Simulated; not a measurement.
# F6NaBiCs2, a composed functional: a self-consistent calculation at fixed positions

Program: an electronic-structure code (development build), plane waves with its own PAW datasets. The cell matches entry 1525828 of the Crystallography Open Database, at 1.040 times its volume per atom.

## Input

Lengths are in Å, energies in eV and positions fractional. Keys for the starting density, mixing and convergence are left out.

```yaml
crystal:
  lattice:
    - [0.0, 4.654854, 4.654854]
    - [4.654854, 0.0, 4.654854]
    - [4.654854, 4.654854, 0.0]
  atoms:
    - { symbol: F, position: [0.76, 0.24, 0.24] }
    - { symbol: F, position: [0.24, 0.76, 0.24] }
    - { symbol: F, position: [0.24, 0.76, 0.76] }
    - { symbol: F, position: [0.76, 0.24, 0.76] }
    - { symbol: F, position: [0.24, 0.24, 0.76] }
    - { symbol: F, position: [0.76, 0.76, 0.24] }
    - { symbol: Na, position: [0.5, 0.5, 0.5] }
    - { symbol: Bi, position: [0.0, 0.0, 0.0] }
    - { symbol: Cs, position: [0.25, 0.25, 0.25] }
    - { symbol: Cs, position: [0.75, 0.75, 0.75] }
kpoints:
  mp_grid: { grid: [4, 4, 4], shift: [0.0, 0.0, 0.0] }
magnetization:
  spin_polarized: false
scf:
  occupations: { method: fermi_dirac }
  lower_state_search: "off"
hamiltonian:
  pseudopotentials: { kind: paw }
  xc:
    exchange: { pbe: { weight: 1.0, kappa: 0.475, mu: 0.2621 } }
    correlation: pbesol
total_charge: 1
basis:
  ecutwfc: 420
```

## Result

- Free energy: -30235.2921 eV per cell, -3023.5292 eV per atom (its zero depends on the PAW datasets)
- Energy extrapolated to zero smearing: -30235.2320 eV per cell
- Valence electrons: 83
- k-points at the start of the run: 8
- Spin: not polarised

Electrons near each atom are the smooth valence density's integral over a sphere (radii in Å: F 0.96, Na 1.40, Bi 1.40, Cs 1.40). The spheres may overlap, only waves up to 11 Å⁻¹ are summed, and the values aren't ionic charges.

| Atom | Electrons |
|---|---|
| F 1 | 6.62 |
| F 2 | 6.62 |
| F 3 | 6.62 |
| F 4 | 6.62 |
| F 5 | 6.62 |
| F 6 | 6.62 |
| Na 7 | 8.23 |
| Bi 8 | 12.52 |
| Cs 9 | 6.64 |
| Cs 10 | 6.64 |

Long-wave Fourier components of the smooth valence density, as its integral over the cell times exp(-iG·r), in electrons:

| h k l | d, Å | Re | Im |
|---|---|---|---|
| 0 0 1 | 5.375 | 6.12 | 0.00 |
| 0 1 0 | 5.375 | 6.12 | 0.00 |
| 1 0 0 | 5.375 | 6.12 | 0.00 |
| 1 1 1 | 5.375 | 6.12 | 0.00 |
| 0 1 1 | 4.655 | 20.3 | 0.00 |
| 1 0 1 | 4.655 | 20.3 | 0.00 |
| 1 1 0 | 4.655 | 20.3 | 0.00 |
| 0 1 -1 | 3.292 | 11.1 | 0.00 |
| 1 0 -1 | 3.292 | 11.1 | 0.00 |
| 1 1 2 | 3.292 | 11.1 | 0.00 |
| 1 2 1 | 3.292 | 11.1 | 0.00 |
| 1 -1 0 | 3.292 | 11.1 | 0.00 |
| 2 1 1 | 3.292 | 11.1 | 0.00 |
| 0 1 2 | 2.807 | 0.13 | 0.00 |

This state isn't known to be the ground state.
